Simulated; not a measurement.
# Si2Tm2Ni2, a composed functional: a self-consistent calculation at fixed positions

Program: an electronic-structure code (development build), plane waves with its own PAW datasets. The cell is a known structure type with other elements put in, at an estimated volume. It was generated, and needn't be a real material.

## Input

Lengths are in Å, energies in eV and positions fractional. Keys for the starting density, mixing and convergence are left out.

```yaml
crystal:
  lattice:
    - [4.051605, 0.0, 0.0]
    - [-2.025802, 3.508794, 0.0]
    - [0.0, 0.0, 7.029054]
  atoms:
    - { symbol: Si, position: [0.3333, 0.6667, 0.75] }
    - { symbol: Si, position: [0.6666, 0.3333, 0.25] }
    - { symbol: Tm, position: [0.0, 0.0, 0.0] }
    - { symbol: Tm, position: [0.0, 0.0, 0.5] }
    - { symbol: Ni, position: [0.3333, 0.6667, 0.25] }
    - { symbol: Ni, position: [0.6666, 0.3333, 0.75] }
kpoints:
  mp_grid: { grid: [5, 5, 3], shift: [0.0, 0.0, 0.5] }
magnetization:
  spin_polarized: false
scf:
  occupations: { method: fermi_dirac }
  lower_state_search: "off"
hamiltonian:
  pseudopotentials: { kind: paw }
  xc: { exchange: { rpbe: 0.56, b88: 0.44 }, correlation: lda }
basis:
  ecutwfc: 420
```

## Result

- Free energy: -39088.3065 eV per cell, -6514.7178 eV per atom (its zero depends on the PAW datasets)
- Energy extrapolated to zero smearing: -39087.9551 eV per cell
- Valence electrons: 90
- k-points at the start of the run: 18
- Spin: not polarised

Electrons near each atom are the smooth valence density's integral over a sphere (radii in Å: Si 1.40, Tm 1.40, Ni 1.38). The spheres may overlap, only waves up to 11 Å⁻¹ are summed, and the values aren't ionic charges.

| Atom | Electrons |
|---|---|
| Si 1 | 3.58 |
| Si 2 | 3.58 |
| Tm 3 | 20.98 |
| Tm 4 | 20.98 |
| Ni 5 | 17.92 |
| Ni 6 | 17.92 |

Long-wave Fourier components of the smooth valence density, as the integral over the cell of the density times exp(-iG·r), in electrons:

| h k l | d, Å | Re | Im |
|---|---|---|---|
| 0 0 2 | 3.514 | 1.71 | 0.00 |
| 0 1 0 | 3.509 | 18.1 | 0.00 |
| 1 -1 0 | 3.509 | 18.1 | -0.01 |
| 1 0 0 | 3.509 | 18.1 | -0.01 |
| 0 1 1 | 3.139 | 22.0 | 0.00 |
| 0 1 -1 | 3.139 | -22.0 | 0.00 |
| 1 0 1 | 3.139 | -22.0 | -0.01 |
| 1 0 -1 | 3.139 | 22.0 | 0.01 |
| 1 -1 1 | 3.139 | 22.0 | 0.01 |
| 1 -1 -1 | 3.139 | -22.0 | -0.01 |
| 0 1 2 | 2.483 | 40.8 | 0.00 |
| 0 1 -2 | 2.483 | 40.8 | 0.00 |
| 1 0 2 | 2.483 | 40.8 | 0.00 |
| 1 0 -2 | 2.483 | 40.8 | 0.00 |

This state isn't known to be the ground state. Spin polarisation was switched off, and a magnetic state may lie much lower.
